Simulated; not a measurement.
# Sb3Lu, PBE: a self-consistent calculation at fixed positions

Program: an electronic-structure code (development build), plane waves with its own PAW datasets. The cell is a known structure type with other elements put in, at an estimated volume, with no exact symmetry. It was generated, and needn't be a real material.

## Input

Lengths are in Å, energies in eV and positions fractional. Keys for the starting density, mixing and convergence are left out.

```yaml
crystal:
  lattice:
    - [4.35370862, -0.02528085, -0.01197816]
    - [-0.02528085, 4.412093, 0.0269553]
    - [-0.01197816, 0.0269553, 4.37513942]
  atoms:
    - { symbol: Sb, position: [0.056719, 0.533289, 0.452129] }
    - { symbol: Sb, position: [0.409027, 0.005575, 0.497742] }
    - { symbol: Sb, position: [0.457554, 0.438002, 0.998007] }
    - { symbol: Lu, position: [0.013932, 0.979066, 0.982492] }
kpoints:
  mp_grid: { grid: [4, 4, 4], shift: [0.5, 0.0, 0.5] }
magnetization:
  spin_polarized: false
scf:
  occupations: { method: fermi_dirac, width: 0.0509 }
  lower_state_search: "off"
hamiltonian:
  pseudopotentials: { kind: paw }
  xc: pbe
basis:
  ecutwfc: 420
```

## Result

- Free energy: -34183.1443 eV per cell, -8545.7861 eV per atom (its zero depends on the PAW datasets)
- Energy extrapolated to zero smearing: -34183.1353 eV per cell
- Valence electrons: 70
- k-points at the start of the run: 32
- Spin: not polarised

Electrons near each atom are the smooth valence density's integral over a sphere (radii in Å: Sb 1.40, Lu 1.40). The spheres may overlap, only waves up to 11 Å⁻¹ are summed, and the values aren't ionic charges.

| Atom | Electrons |
|---|---|
| Sb 1 | 13.49 |
| Sb 2 | 13.51 |
| Sb 3 | 13.41 |
| Lu 4 | 23.23 |

Long-wave Fourier components of the smooth valence density, as its integral over the cell times exp(-iG·r), in electrons:

| h k l | d, Å | Re | Im |
|---|---|---|---|
| 0 1 0 | 4.412 | 10.1 | 0.35 |
| 0 0 1 | 4.375 | 9.50 | -1.14 |
| 1 0 0 | 4.353 | 10.5 | -14.9 |
| 0 1 1 | 3.126 | 8.55 | 1.62 |
| 1 -1 0 | 3.117 | 9.66 | -8.92 |
| 1 0 -1 | 3.094 | 8.80 | 4.58 |
| 0 1 -1 | 3.088 | 7.79 | -6.97 |
| 1 1 0 | 3.081 | 9.10 | 6.44 |
| 1 0 1 | 3.078 | 7.22 | 3.30 |
| 1 -1 -1 | 2.554 | 35.5 | -5.12 |
| 1 1 1 | 2.525 | 34.9 | 9.00 |
| 1 -1 1 | 2.523 | 36.5 | 3.02 |
| 1 1 -1 | 2.514 | 32.6 | 1.52 |
| 0 2 0 | 2.206 | 30.5 | 5.03 |

This state isn't known to be the ground state.
